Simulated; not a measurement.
# AgMgSb, a composed functional: a self-consistent calculation at fixed positions

Program: an electronic-structure code (development build), plane waves with its own PAW datasets. The cell matches entry 1543079 of the Crystallography Open Database, at 1.007 times its volume per atom.

## Input

Lengths are in Å, energies in eV and positions fractional. Keys for the starting density, mixing and convergence are left out.

```yaml
crystal:
  lattice:
    - [0.0, 3.357939, 3.357939]
    - [3.357939, 0.0, 3.357939]
    - [3.357939, 3.357939, 0.0]
  atoms:
    - { symbol: Ag, position: [0.25, 0.25, 0.25] }
    - { symbol: Mg, position: [0.5, 0.5, 0.5] }
    - { symbol: Sb, position: [0.0, 0.0, 0.0] }
kpoints:
  mp_grid: { grid: [5, 5, 5], shift: [0.0, 0.0, 0.0] }
magnetization:
  spin_polarized: false
scf:
  occupations: { method: fermi_dirac }
  lower_state_search: "off"
hamiltonian:
  pseudopotentials: { kind: paw }
  xc: { exchange: r2scan, correlation: pbe }
basis:
  ecutwfc: 500
```

## Result

- Free energy: -16029.2564 eV per cell, -5343.0855 eV per atom (its zero depends on the PAW datasets)
- Energy extrapolated to zero smearing: -16029.2471 eV per cell
- Valence electrons: 44
- k-points at the start of the run: 10
- Spin: not polarised

Electrons near each atom are the smooth valence density's integral over a sphere (radii in Å: Ag 1.40, Mg 1.40, Sb 1.40). The spheres may overlap, only waves up to 11 Å⁻¹ are summed, and the values aren't ionic charges.

| Atom | Electrons |
|---|---|
| Ag 1 | 18.12 |
| Mg 2 | 8.67 |
| Sb 3 | 13.09 |

Long-wave Fourier components of the smooth valence density, as the integral over the cell of the density times exp(-iG·r), in electrons:

| h k l | d, Å | Re | Im |
|---|---|---|---|
| 0 0 1 | 3.877 | 2.95 | -14.7 |
| 0 1 0 | 3.877 | 2.95 | -14.7 |
| 1 0 0 | 3.877 | 2.95 | -14.7 |
| 1 1 1 | 3.877 | 2.95 | 14.7 |
| 0 1 1 | 3.358 | 3.41 | 0.00 |
| 1 0 1 | 3.358 | 3.41 | 0.00 |
| 1 1 0 | 3.358 | 3.41 | 0.00 |
| 0 1 -1 | 2.374 | 23.6 | 0.00 |
| 1 0 -1 | 2.374 | 23.6 | 0.00 |
| 1 1 2 | 2.374 | 23.6 | 0.00 |
| 1 2 1 | 2.374 | 23.6 | 0.00 |
| 1 -1 0 | 2.374 | 23.6 | 0.00 |
| 2 1 1 | 2.374 | 23.6 | 0.00 |
| 0 1 2 | 2.025 | 0.09 | 8.44 |

This state isn't known to be the ground state.
